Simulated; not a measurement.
# Ge2Ag2Ba, PBE: a self-consistent calculation at fixed positions

Program: an electronic-structure code (development build), plane waves with its own PAW datasets. The cell is strained, with displaced atoms. It was generated, and needn't be a real material.

## Input

Lengths are in Å, energies in eV and positions fractional. Keys for the starting density, mixing and convergence are left out.

```yaml
crystal:
  lattice:
    - [-0.002148, 4.597856, 0.049962]
    - [4.499497, -0.002148, -0.07344]
    - [2.334382, 2.239547, -5.391839]
  atoms:
    - { symbol: Ge, position: [0.401234, 0.40994, 0.238789] }
    - { symbol: Ge, position: [0.640403, 0.655965, 0.726191] }
    - { symbol: Ag, position: [0.737356, 0.260157, 0.491387] }
    - { symbol: Ag, position: [0.234697, 0.778644, 0.458478] }
    - { symbol: Ba, position: [0.993401, 0.015692, 0.992944] }
kpoints:
  mp_grid: { grid: [4, 5, 4], shift: [0.0, 0.5, 0.5] }
magnetization:
  spin_polarized: false
scf:
  occupations: { method: cold, width: 0.0499 }
  lower_state_search: "off"
hamiltonian:
  pseudopotentials: { kind: paw }
  xc: pbe
basis:
  ecutwfc: 420
```

## Result

- Free energy: -29721.8868 eV per cell, -5944.3774 eV per atom (its zero depends on the PAW datasets)
- Energy extrapolated to zero smearing: -29721.8867 eV per cell
- Valence electrons: 76
- k-points at the start of the run: 40
- Spin: not polarised

Electrons near each atom are the smooth valence density's integral over a sphere (radii in Å: Ge 1.40, Ag 1.40, Ba 1.40). The spheres may overlap, only waves up to 11 Å⁻¹ are summed, and the values aren't ionic charges.

| Atom | Electrons |
|---|---|
| Ge 1 | 13.00 |
| Ge 2 | 12.94 |
| Ag 3 | 18.23 |
| Ag 4 | 18.22 |
| Ba 5 | 7.39 |

Long-wave Fourier components of the smooth valence density, as its integral over the cell times exp(-iG·r), in electrons:

| h k l | d, Å | Re | Im |
|---|---|---|---|
| 0 0 1 | 5.377 | -26.6 | -4.97 |
| 1 0 0 | 4.261 | -10.7 | 2.43 |
| 0 1 1 | 4.198 | -8.23 | 1.22 |
| 1 0 1 | 4.194 | -12.6 | -0.05 |
| 0 1 0 | 4.103 | -8.67 | 2.56 |
| 1 -1 0 | 3.216 | -2.03 | -3.44 |
| 1 1 1 | 3.214 | -2.92 | -7.84 |
| 1 0 -1 | 2.857 | 18.4 | -3.36 |
| 0 1 2 | 2.848 | 13.9 | -0.54 |
| 1 -1 -1 | 2.807 | 26.6 | 1.55 |
| 1 0 2 | 2.798 | 22.1 | 3.68 |
| 1 1 2 | 2.768 | 23.1 | 6.88 |
| 0 1 -1 | 2.760 | 11.8 | -3.52 |
| 1 1 0 | 2.749 | 27.2 | -1.23 |

This state isn't known to be the ground state.
